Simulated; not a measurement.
# COH2F, r2SCAN0: a self-consistent calculation at fixed positions

Program: an electronic-structure code (development build), plane waves with its own PAW datasets. The system is an isolated atom, molecule or cluster in a periodic box.

## Input

Lengths are in Å, energies in eV and positions fractional. Keys for the starting density, mixing and convergence are left out.

```yaml
crystal:
  lattice:
    - [10.447862, 0.0, 0.0]
    - [0.0, 9.225547, 0.0]
    - [0.0, 0.0, 9.597146]
  atoms:
    - { symbol: C, position: [0.442846689, 0.492365377, 0.533617167], spin: 1.0 }
    - { symbol: O, position: [0.55933965, 0.437121505, 0.469846424] }
    - { symbol: H, position: [0.3978491, 0.417016014, 0.598130669] }
    - { symbol: H, position: [0.46782603, 0.582983986, 0.5980092] }
    - { symbol: F, position: [0.6021509, 0.541246176, 0.401869331] }
kpoints:
  mp_grid: { grid: [1, 1, 1], shift: [0, 0, 0] }
magnetization:
  spin_polarized: true
scf:
  occupations: { method: fermi_dirac, width: 0.0747 }
hamiltonian:
  pseudopotentials: { kind: paw }
  xc: r2scan0
basis:
  ecutwfc: 500
```

## Result

- Free energy: -1653.5096 eV per cell, -330.7019 eV per atom (its zero depends on the PAW datasets)
- Valence electrons: 19
- k-points at the start of the run: 1
- Spin: collinear
- Total spin moment of the cell: about 1.0 μB

Electrons near each atom are the smooth valence density's integral over a sphere (radii in Å: C 1.06, O 0.95, H 0.66, F 0.96). The spheres may overlap, only waves up to 11 Å⁻¹ are summed, and the values aren't ionic charges. The spin moments are the program's own, from other spheres that don't overlap.

| Atom | Electrons | Spin moment, μB |
|---|---|---|
| C 1 | 4.37 | 0.16 |
| O 2 | 6.17 | 0.08 |
| H 3 | 0.94 | 0.00 |
| H 4 | 0.90 | 0.01 |
| F 5 | 7.08 | 0.01 |

Long-wave Fourier components of the smooth valence density, as its integral over the cell times exp(-iG·r), in electrons:

| h k l | d, Å | Re | Im |
|---|---|---|---|
| 1 0 0 | 10.448 | -16.2 | 4.21 |
| 0 0 1 | 9.597 | -16.5 | -3.28 |
| 0 1 0 | 9.226 | -17.3 | -0.68 |
| 1 0 1 | 7.068 | 17.5 | -0.96 |
| 1 0 -1 | 7.068 | 10.8 | -6.01 |
| 1 1 0 | 6.915 | 14.3 | -3.14 |
| 1 -1 0 | 6.915 | 15.1 | -4.65 |
| 0 1 1 | 6.651 | 15.6 | 4.01 |
| 0 1 -1 | 6.651 | 14.4 | -2.19 |
| 1 1 1 | 5.611 | -16.1 | 0.23 |
| 1 1 -1 | 5.611 | -9.13 | 4.32 |
| 1 -1 1 | 5.611 | -15.7 | 1.42 |
| 1 -1 -1 | 5.611 | -10.4 | 6.86 |
| 2 0 0 | 5.224 | 9.18 | -6.50 |

This state isn't known to be the ground state.
